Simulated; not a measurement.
# Lu2Si4Ru4, r2SCAN: a self-consistent calculation at fixed positions

Program: an electronic-structure code (development build), plane waves with its own PAW datasets. The cell is strained, with displaced atoms. It was generated, and needn't be a real material.

## Input

Lengths are in Å, energies in eV and positions fractional. Keys for the starting density, mixing and convergence are left out.

```yaml
crystal:
  lattice:
    - [-2.053552, 2.043807, 4.689114]
    - [4.120183, -0.005706, 0.00825]
    - [2.04214, 6.194521, -4.721839]
  atoms:
    - { symbol: Lu, position: [0.025998, 0.001762, 0.005223] }
    - { symbol: Lu, position: [0.472368, 0.943789, 0.515333] }
    - { symbol: Si, position: [0.047567, 0.379965, 0.303864] }
    - { symbol: Si, position: [0.546585, 0.401, 0.805624] }
    - { symbol: Si, position: [0.435479, 0.592039, 0.174938] }
    - { symbol: Si, position: [0.961485, 0.672525, 0.68288] }
    - { symbol: Ru, position: [0.077651, 0.253623, 0.617615] }
    - { symbol: Ru, position: [0.620089, 0.270542, 0.121715] }
    - { symbol: Ru, position: [0.367486, 0.756219, 0.859562] }
    - { symbol: Ru, position: [0.853459, 0.803981, 0.401718] }
kpoints:
  mp_grid: { grid: [4, 5, 3], shift: [0.0, 0.5, 0.0] }
magnetization:
  spin_polarized: false
scf:
  occupations: { method: fermi_dirac }
  lower_state_search: "off"
hamiltonian:
  pseudopotentials: { kind: paw }
  xc: r2scan
basis:
  ecutwfc: 500
```

## Result

- Free energy: -55613.2082 eV per cell, -5561.3208 eV per atom (its zero depends on the PAW datasets)
- Energy extrapolated to zero smearing: -55613.1329 eV per cell
- Valence electrons: 130
- k-points at the start of the run: 31
- Spin: not polarised

Electrons near each atom are the smooth valence density's integral over a sphere (radii in Å: Lu 1.40, Si 1.40, Ru 1.40). The spheres may overlap, only waves up to 11 Å⁻¹ are summed, and the values aren't ionic charges.

| Atom | Electrons |
|---|---|
| Lu 1 | 22.82 |
| Lu 2 | 22.89 |
| Si 3 | 4.02 |
| Si 4 | 4.00 |
| Si 5 | 4.15 |
| Si 6 | 4.80 |
| Ru 7 | 15.74 |
| Ru 8 | 15.63 |
| Ru 9 | 15.72 |
| Ru 10 | 15.69 |

Long-wave Fourier components of the smooth valence density, as its integral over the cell times exp(-iG·r), in electrons:

| h k l | d, Å | Re | Im |
|---|---|---|---|
| 0 0 1 | 7.568 | -2.64 | 4.11 |
| 1 0 0 | 4.970 | 1.33 | -3.94 |
| 1 0 -1 | 4.701 | -10.8 | -3.72 |
| 0 0 2 | 3.784 | 36.3 | -6.36 |
| 0 1 0 | 3.779 | 34.7 | 6.25 |
| 1 -1 -1 | 3.768 | 31.8 | -5.92 |
| 1 0 1 | 3.762 | 30.2 | -3.17 |
| 1 -1 0 | 3.615 | 1.37 | 5.17 |
| 0 1 1 | 3.612 | -6.96 | -7.67 |
| 1 0 -2 | 3.432 | 3.26 | -1.42 |
| 0 1 -1 | 3.189 | 1.15 | -8.04 |
| 1 -1 -2 | 3.174 | 7.42 | -6.15 |
| 1 -1 1 | 2.917 | 0.27 | -17.0 |
| 0 1 2 | 2.909 | 1.86 | 6.23 |

This state isn't known to be the ground state.
